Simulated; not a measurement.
# Sc2As2, LDA with spin-orbit coupling: a self-consistent calculation at fixed positions

Program: an electronic-structure code (development build), plane waves with its own PAW datasets. The cell is a known structure type with other elements put in, then strained and with its atoms displaced. It was generated, and needn't be a real material.

## Input

Lengths are in Å, energies in eV and positions fractional. Keys for the starting density, mixing and convergence are left out.

```yaml
crystal:
  lattice:
    - [1.738472, 3.068153, -0.003371]
    - [-1.740857, 3.06953, 0.002652]
    - [-0.01178, -0.000812, 6.903385]
  atoms:
    - { symbol: Sc, position: [0.04316, 0.986157, 0.007587] }
    - { symbol: Sc, position: [0.008278, 0.962531, 0.51137] }
    - { symbol: As, position: [0.335715, 0.300919, 0.241591] }
    - { symbol: As, position: [0.661462, 0.672228, 0.78454] }
kpoints:
  mp_grid: { grid: [6, 6, 3], shift: [0.5, 0.5, 0.5] }
magnetization:
  noncollinear: true
  spin_orbit: true
scf:
  occupations: { method: fermi_dirac, width: 0.0174 }
hamiltonian:
  pseudopotentials: { kind: paw_fr }
  xc: lda
basis:
  ecutwfc: 420
```

## Result

- Free energy: -13730.3250 eV per cell, -3432.5812 eV per atom (its zero depends on the PAW datasets)
- Energy extrapolated to zero smearing: -13730.3243 eV per cell
- Valence electrons: 52
- k-points at the start of the run: 54
- Spin: spinor wavefunctions, with every site's spin moment under 0.01 μB

Electrons near each atom are the smooth valence density's integral over a sphere (radii in Å: Sc 1.40, As 1.40). The spheres may overlap, only waves up to 11 Å⁻¹ are summed, and the values aren't ionic charges.

| Atom | Electrons |
|---|---|
| Sc 1 | 10.03 |
| Sc 2 | 9.62 |
| As 3 | 14.37 |
| As 4 | 14.42 |

Long-wave Fourier components of the smooth valence density, as its integral over the cell times exp(-iG·r), in electrons:

| h k l | d, Å | Re | Im |
|---|---|---|---|
| 0 0 1 | 6.903 | 3.76 | -0.08 |
| 0 0 2 | 3.452 | -7.08 | 1.83 |
| 1 1 0 | 3.069 | 0.90 | -1.14 |
| 0 1 0 | 3.028 | 4.68 | 1.40 |
| 1 0 0 | 3.026 | 1.99 | -2.17 |
| 1 1 -1 | 2.804 | -16.7 | -5.33 |
| 1 1 1 | 2.804 | 14.0 | -1.90 |
| 0 1 1 | 2.776 | -18.4 | -0.77 |
| 1 0 -1 | 2.774 | 14.7 | -0.07 |
| 0 1 -1 | 2.770 | 16.5 | 1.73 |
| 1 0 1 | 2.768 | -17.7 | 0.12 |
| 0 0 3 | 2.301 | -6.18 | 1.90 |
| 1 1 -2 | 2.294 | 14.8 | 2.52 |
| 1 1 2 | 2.293 | 22.1 | -1.98 |

This state isn't known to be the ground state.
